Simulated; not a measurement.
# Rh2Si2Er, PBE: a self-consistent calculation at fixed positions

Program: an electronic-structure code (development build), plane waves with its own PAW datasets. The cell is disordered. It was generated, and needn't be a real material.

## Input

Lengths are in Å, energies in eV and positions fractional. Keys for the starting density, mixing and convergence are left out.

```yaml
crystal:
  lattice:
    - [5.030358, 0.101533, -0.684535]
    - [-0.615097, 4.303034, 0.316821]
    - [-0.168472, -0.348392, 3.867713]
  atoms:
    - { symbol: Rh, position: [0.40553, 0.802293, 0.108041] }
    - { symbol: Rh, position: [0.687828, 0.345144, 0.148135] }
    - { symbol: Si, position: [0.954206, 0.847312, 0.194316] }
    - { symbol: Si, position: [0.764406, 0.696765, 0.648333] }
    - { symbol: Er, position: [0.104016, 0.260179, 0.733818] }
kpoints:
  mp_grid: { grid: [4, 4, 5], shift: [0.0, 0.5, 0.5] }
magnetization:
  spin_polarized: false
scf:
  occupations: { method: fermi_dirac }
  lower_state_search: "off"
hamiltonian:
  pseudopotentials: { kind: paw }
  xc: pbe
basis:
  ecutwfc: 420
```

## Result

- Free energy: -26164.6706 eV per cell, -5232.9341 eV per atom (its zero depends on the PAW datasets)
- Energy extrapolated to zero smearing: -26164.3866 eV per cell
- Valence electrons: 64
- k-points at the start of the run: 40
- Spin: not polarised

Electrons near each atom are the smooth valence density's integral over a sphere (radii in Å: Rh 1.40, Si 1.40, Er 1.40). The spheres may overlap, only waves up to 11 Å⁻¹ are summed, and the values aren't ionic charges.

| Atom | Electrons |
|---|---|
| Rh 1 | 16.38 |
| Rh 2 | 16.53 |
| Si 3 | 4.09 |
| Si 4 | 3.91 |
| Er 5 | 20.25 |

Long-wave Fourier components of the smooth valence density, as the integral over the cell of the density times exp(-iG·r), in electrons:

| h k l | d, Å | Re | Im |
|---|---|---|---|
| 1 0 0 | 4.951 | 0.15 | -2.80 |
| 0 1 0 | 4.319 | -3.76 | -12.0 |
| 0 0 1 | 3.822 | 15.3 | -1.83 |
| 1 -1 0 | 3.494 | -4.69 | 8.81 |
| 1 0 -1 | 3.333 | -24.1 | -19.1 |
| 1 1 0 | 3.058 | 3.22 | -23.1 |
| 0 1 -1 | 2.912 | -13.9 | 2.75 |
| 0 1 1 | 2.815 | 12.7 | 4.62 |
| 1 0 1 | 2.790 | 2.20 | 20.1 |
| 1 -1 -1 | 2.719 | 4.06 | -18.1 |
| 1 1 -1 | 2.565 | 5.36 | 11.1 |
| 2 0 0 | 2.475 | 0.30 | -9.61 |
| 1 -1 1 | 2.459 | -22.2 | 13.9 |
| 2 -1 0 | 2.284 | 27.6 | 1.96 |

This state isn't known to be the ground state. Spin polarisation was switched off, and a magnetic state may lie much lower.
